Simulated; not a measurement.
# K2OsO2Br4, a composed functional: a self-consistent calculation at fixed positions

Program: an electronic-structure code (development build), plane waves with its own PAW datasets. The cell is a known structure type with other elements put in, then strained and with its atoms displaced. It was generated, and needn't be a real material.

## Input

Lengths are in Å, energies in eV and positions fractional. Keys for the starting density, mixing and convergence are left out.

```yaml
crystal:
  lattice:
    - [-3.599499, 3.528799, 4.734038]
    - [3.272862, -3.549756, 4.489864]
    - [3.790796, 3.741052, -4.750779]
  atoms:
    - { symbol: K, position: [0.769092, 0.267349, 0.527072] }
    - { symbol: K, position: [0.228562, 0.791846, 0.500852] }
    - { symbol: Os, position: [0.012579, 0.964427, 0.981746] }
    - { symbol: O, position: [0.188588, 0.201086, 0.00115] }
    - { symbol: O, position: [0.772162, 0.789023, 0.984773] }
    - { symbol: Br, position: [0.264794, 0.225489, 0.475201] }
    - { symbol: Br, position: [0.239798, 0.763929, 0.010516] }
    - { symbol: Br, position: [0.744104, 0.778619, 0.521535] }
    - { symbol: Br, position: [0.787155, 0.233281, 0.020198] }
kpoints:
  mp_grid: { grid: [2, 2, 2], shift: [0, 0, 0] }
magnetization:
  spin_polarized: false
scf:
  occupations: { method: fermi_dirac }
hamiltonian:
  pseudopotentials: { kind: paw }
  xc: { preset: r2scan0, exx: 0.119 }
basis:
  ecutwfc: 500
```

## Result

The hybrid ran on the mesh above. Its free energy and density were then corrected to a 3×4×4 mesh, by adding the change that an r2SCAN run showed between the two meshes.

- Free energy: -26790.1112 eV per cell, -2976.6790 eV per atom (its zero depends on the PAW datasets)
- Valence electrons: 74
- k-points at the start of the run: 8
- Spin: not polarised

Electrons near each atom are the smooth valence density's integral over a sphere (radii in Å: K 1.40, Os 1.40, O 0.95, Br 1.40). The spheres may overlap, only waves up to 11 Å⁻¹ are summed, and the values aren't ionic charges.

| Atom | Electrons |
|---|---|
| K 1 | 7.81 |
| K 2 | 7.82 |
| Os 3 | 15.49 |
| O 4 | 5.59 |
| O 5 | 5.48 |
| Br 6 | 6.16 |
| Br 7 | 6.57 |
| Br 8 | 6.20 |
| Br 9 | 6.24 |

Long-wave Fourier components of the smooth valence density, as its integral over the cell times exp(-iG·r), in electrons:

| h k l | d, Å | Re | Im |
|---|---|---|---|
| 1 0 -1 | 5.799 | 19.4 | -2.21 |
| 0 1 -1 | 5.706 | 15.6 | 1.71 |
| 1 0 0 | 5.697 | 18.8 | -0.65 |
| 0 1 0 | 5.408 | 19.5 | 2.64 |
| 0 0 1 | 5.196 | 9.68 | 2.07 |
| 1 -1 0 | 4.926 | 9.50 | -4.55 |
| 1 1 -1 | 4.603 | 9.32 | 0.32 |
| 1 -1 1 | 3.631 | 16.1 | 2.01 |
| 1 1 -2 | 3.542 | 13.8 | -0.13 |
| 1 -1 -1 | 3.521 | 15.8 | -0.33 |
| 2 0 -1 | 3.449 | 12.7 | -3.20 |
| 1 1 0 | 3.356 | 12.5 | -2.01 |
| 0 2 -1 | 3.284 | 11.5 | -0.85 |
| 0 1 -2 | 3.141 | 15.3 | -0.05 |

This state isn't known to be the ground state.
